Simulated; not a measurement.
# Pd4S8, PBE +U: a self-consistent calculation at fixed positions

Program: an electronic-structure code (development build), plane waves with its own PAW datasets. The cell is a known structure type with other elements put in, at an estimated volume. It was generated, and needn't be a real material.

## Input

Lengths are in Å, energies in eV and positions fractional. Keys for the starting density, mixing and convergence are left out.

```yaml
crystal:
  lattice:
    - [5.92480423, 0.0, 0.0]
    - [0.0, 3.63280023, 0.0]
    - [0.0, 0.0, 10.3620822]
  atoms:
    - { symbol: Pd, position: [0.25, 0.25, 0.07675] }
    - { symbol: Pd, position: [0.25, 0.25, 0.57675] }
    - { symbol: Pd, position: [0.75, 0.75, 0.42325] }
    - { symbol: Pd, position: [0.75, 0.75, 0.92325] }
    - { symbol: S, position: [0.058, 0.25, 0.316] }
    - { symbol: S, position: [0.058, 0.25, 0.816] }
    - { symbol: S, position: [0.442, 0.25, 0.316] }
    - { symbol: S, position: [0.442, 0.25, 0.816] }
    - { symbol: S, position: [0.558, 0.75, 0.184] }
    - { symbol: S, position: [0.558, 0.75, 0.684] }
    - { symbol: S, position: [0.942, 0.75, 0.184] }
    - { symbol: S, position: [0.942, 0.75, 0.684] }
kpoints:
  mp_grid: { grid: [3, 5, 2], shift: [0.0, 0.5, 0.0] }
magnetization:
  spin_polarized: false
scf:
  occupations: { method: fermi_dirac }
hamiltonian:
  pseudopotentials: { kind: paw }
  xc: pbe
  hubbard:
    projectors: atomic
    sites: [{ species: Pd, l: d, u_eff: 3.16 }]
    double_counting: amf
basis:
  ecutwfc: 420
```

## Result

- Free energy: -35098.6649 eV per cell, -2924.8887 eV per atom (its zero depends on the PAW datasets)
- Energy extrapolated to zero smearing: -35098.5485 eV per cell
- Valence electrons: 120
- k-points at the start of the run: 12
- Spin: not polarised

Electrons near each atom are the smooth valence density's integral over a sphere (radii in Å: Pd 1.40, S 1.32). The spheres may overlap, only waves up to 11 Å⁻¹ are summed, and the values aren't ionic charges.

| Atom | Electrons |
|---|---|
| Pd 1 | 17.02 |
| Pd 2 | 17.02 |
| Pd 3 | 17.02 |
| Pd 4 | 17.02 |
| S 5 | 5.28 |
| S 6 | 5.28 |
| S 7 | 5.28 |
| S 8 | 5.28 |
| S 9 | 5.28 |
| S 10 | 5.28 |
| S 11 | 5.28 |
| S 12 | 5.28 |

Eigenvalues of the Hubbard occupation matrices (for one spin):

- Pd 1 4d: 0.92 0.94 0.94 0.97 0.98
- Pd 2 4d: 0.92 0.94 0.94 0.97 0.98
- Pd 3 4d: 0.92 0.94 0.94 0.97 0.98
- Pd 4 4d: 0.92 0.94 0.94 0.97 0.98

Long-wave Fourier components of the smooth valence density, as its integral over the cell times exp(-iG·r), in electrons:

| h k l | d, Å | Re | Im |
|---|---|---|---|
| 0 0 2 | 5.181 | 11.1 | 0.00 |
| 1 0 2 | 3.900 | -37.7 | 0.00 |
| 1 0 -2 | 3.900 | 37.7 | 0.00 |
| 1 1 0 | 3.097 | -55.3 | 0.00 |
| 1 -1 0 | 3.097 | 55.3 | 0.00 |
| 0 1 2 | 2.974 | -23.5 | 0.00 |
| 0 1 -2 | 2.974 | 23.5 | 0.00 |
| 2 0 0 | 2.962 | -31.4 | 0.00 |
| 1 1 2 | 2.658 | -19.9 | 0.00 |
| 1 1 -2 | 2.658 | -19.9 | 0.00 |
| 1 -1 2 | 2.658 | 19.9 | 0.00 |
| 1 -1 -2 | 2.658 | 19.9 | 0.00 |
| 0 0 4 | 2.591 | -15.8 | 0.00 |
| 2 0 2 | 2.572 | -30.6 | 0.00 |

This state isn't known to be the ground state.
